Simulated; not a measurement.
# Si4Lu2Pt3, r2SCAN: a self-consistent calculation at fixed positions

Program: an electronic-structure code (development build), plane waves with its own PAW datasets. The cell is a crystal's, with a point defect. It was generated, and needn't be a real material.

## Input

Lengths are in Å, energies in eV and positions fractional. Keys for the starting density, mixing and convergence are left out.

```yaml
crystal:
  lattice:
    - [-2.115394, 6.183801, 4.968245]
    - [4.267321, 0.099332, -0.107735]
    - [2.314059, 2.198667, -5.056231]
  atoms:
    - { symbol: Si, position: [0.1967, 0.325455, 0.433081] }
    - { symbol: Si, position: [0.710369, 0.349625, 0.931852] }
    - { symbol: Si, position: [0.34952, 0.733397, 0.02014] }
    - { symbol: Si, position: [0.77632, 0.580213, 0.525877] }
    - { symbol: Lu, position: [0.974152, 0.069223, 0.976894] }
    - { symbol: Lu, position: [0.46661, 0.961903, 0.520792] }
    - { symbol: Pt, position: [0.384279, 0.228965, 0.863385] }
    - { symbol: Pt, position: [0.174114, 0.812045, 0.621785] }
    - { symbol: Pt, position: [0.620651, 0.73478, 0.11253] }
kpoints:
  mp_grid: { grid: [3, 5, 4], shift: [0.5, 0.5, 0.5] }
magnetization:
  spin_polarized: false
scf:
  occupations: { method: fermi_dirac }
  lower_state_search: "off"
hamiltonian:
  pseudopotentials: { kind: paw }
  xc: r2scan
basis:
  ecutwfc: 500
```

## Result

- Free energy: -69655.5431 eV per cell, -7739.5048 eV per atom (its zero depends on the PAW datasets)
- Energy extrapolated to zero smearing: -69655.4855 eV per cell
- Valence electrons: 120
- k-points at the start of the run: 30
- Spin: not polarised

Electrons near each atom are the smooth valence density's integral over a sphere (radii in Å: Si 1.40, Lu 1.40, Pt 1.40). The spheres may overlap, only waves up to 11 Å⁻¹ are summed, and the values aren't ionic charges.

| Atom | Electrons |
|---|---|
| Si 1 | 4.24 |
| Si 2 | 3.59 |
| Si 3 | 5.42 |
| Si 4 | 3.41 |
| Lu 5 | 22.73 |
| Lu 6 | 22.93 |
| Pt 7 | 17.63 |
| Pt 8 | 17.59 |
| Pt 9 | 17.50 |

Long-wave Fourier components of the smooth valence density, as its integral over the cell times exp(-iG·r), in electrons:

| h k l | d, Å | Re | Im |
|---|---|---|---|
| 1 0 0 | 7.666 | -17.7 | -14.7 |
| 0 0 1 | 5.250 | 10.3 | 18.1 |
| 1 0 -1 | 4.975 | -2.86 | 15.2 |
| 1 -1 -1 | 3.990 | 28.7 | 25.6 |
| 1 0 1 | 3.886 | 36.1 | 19.7 |
| 0 1 0 | 3.846 | 38.2 | 8.14 |
| 0 1 1 | 3.838 | 6.97 | -8.62 |
| 2 0 0 | 3.833 | 25.2 | 3.81 |
| 1 -1 0 | 3.641 | 4.35 | -1.18 |
| 2 0 -1 | 3.568 | 20.5 | 5.41 |
| 2 -1 -1 | 3.300 | -6.90 | 14.2 |
| 1 1 0 | 3.265 | -3.02 | -15.5 |
| 1 1 1 | 3.057 | 7.05 | 6.75 |
| 2 -1 0 | 2.920 | 0.96 | 19.6 |

This state isn't known to be the ground state.
